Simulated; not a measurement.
# Cr2O2Cl2, PBE +U: a self-consistent calculation at fixed positions

Program: an electronic-structure code (development build), plane waves with its own PAW datasets. The cell is a known structure type with other elements put in, then strained and with its atoms displaced. It was generated, and needn't be a real material.

## Input

Lengths are in Å, energies in eV and positions fractional. Keys for the starting density, mixing and convergence are left out.

```yaml
crystal:
  lattice:
    - [3.758829, -0.003255, 0.002215]
    - [-0.002724, 3.156215, 0.040066]
    - [0.004793, 0.103636, 8.242693]
  atoms:
    - { symbol: Cr, position: [0.263001, 0.241198, 0.100204], spin: 3.0 }
    - { symbol: Cr, position: [0.748995, 0.754045, 0.907191], spin: 3.0 }
    - { symbol: O, position: [0.238878, 0.766599, 0.973871] }
    - { symbol: O, position: [0.747808, 0.253803, 0.038003] }
    - { symbol: Cl, position: [0.253174, 0.756025, 0.315949] }
    - { symbol: Cl, position: [0.736197, 0.253764, 0.687831] }
kpoints:
  mp_grid: { grid: [5, 6, 3], shift: [0.0, 0.5, 0.5] }
magnetization:
  spin_polarized: true
scf:
  occupations: { method: fermi_dirac, width: 0.0288 }
hamiltonian:
  pseudopotentials: { kind: paw }
  xc: pbe
  hubbard:
    projectors: all-electron-ortho-atomic
    sites: [{ species: Cr, l: d, u_eff: 4.03 }]
basis:
  ecutwfc: 420
```

## Result

- Free energy: -10048.5407 eV per cell, -1674.7568 eV per atom (its zero depends on the PAW datasets)
- Energy extrapolated to zero smearing: -10048.5407 eV per cell
- Valence electrons: 54
- k-points at the start of the run: 45
- Spin: collinear
- Total spin moment of the cell: about 6.0 μB

Electrons near each atom are the smooth valence density's integral over a sphere (radii in Å: Cr 1.40, O 0.95, Cl 1.28). The spheres may overlap, only waves up to 11 Å⁻¹ are summed, and the values aren't ionic charges. The spin moments are the program's own, from other spheres that don't overlap.

| Atom | Electrons | Spin moment, μB |
|---|---|---|
| Cr 1 | 14.26 | 2.34 |
| Cr 2 | 14.11 | 2.40 |
| O 3 | 5.89 | -0.03 |
| O 4 | 5.88 | -0.03 |
| Cl 5 | 6.27 | -0.03 |
| Cl 6 | 6.25 | -0.03 |

Long-wave Fourier components of the smooth valence density, as its integral over the cell times exp(-iG·r), in electrons:

| h k l | d, Å | Re | Im |
|---|---|---|---|
| 0 0 1 | 8.241 | 27.6 | -0.86 |
| 0 0 2 | 4.120 | 10.3 | -0.91 |
| 1 0 0 | 3.759 | -1.12 | 0.02 |
| 1 0 1 | 3.421 | -17.3 | 0.59 |
| 1 0 -1 | 3.418 | 16.7 | 0.06 |
| 0 1 0 | 3.155 | 1.22 | -0.01 |
| 0 1 1 | 2.972 | -4.89 | -0.05 |
| 0 1 -1 | 2.922 | 6.79 | 0.48 |
| 1 0 2 | 2.779 | -8.58 | 1.33 |
| 1 0 -2 | 2.775 | 9.02 | -0.45 |
| 0 0 3 | 2.747 | 8.39 | -0.69 |
| 0 1 2 | 2.536 | -21.8 | 1.09 |
| 0 1 -2 | 2.475 | 22.2 | 0.94 |
| 1 -1 0 | 2.419 | 3.50 | -1.97 |

This state isn't known to be the ground state.
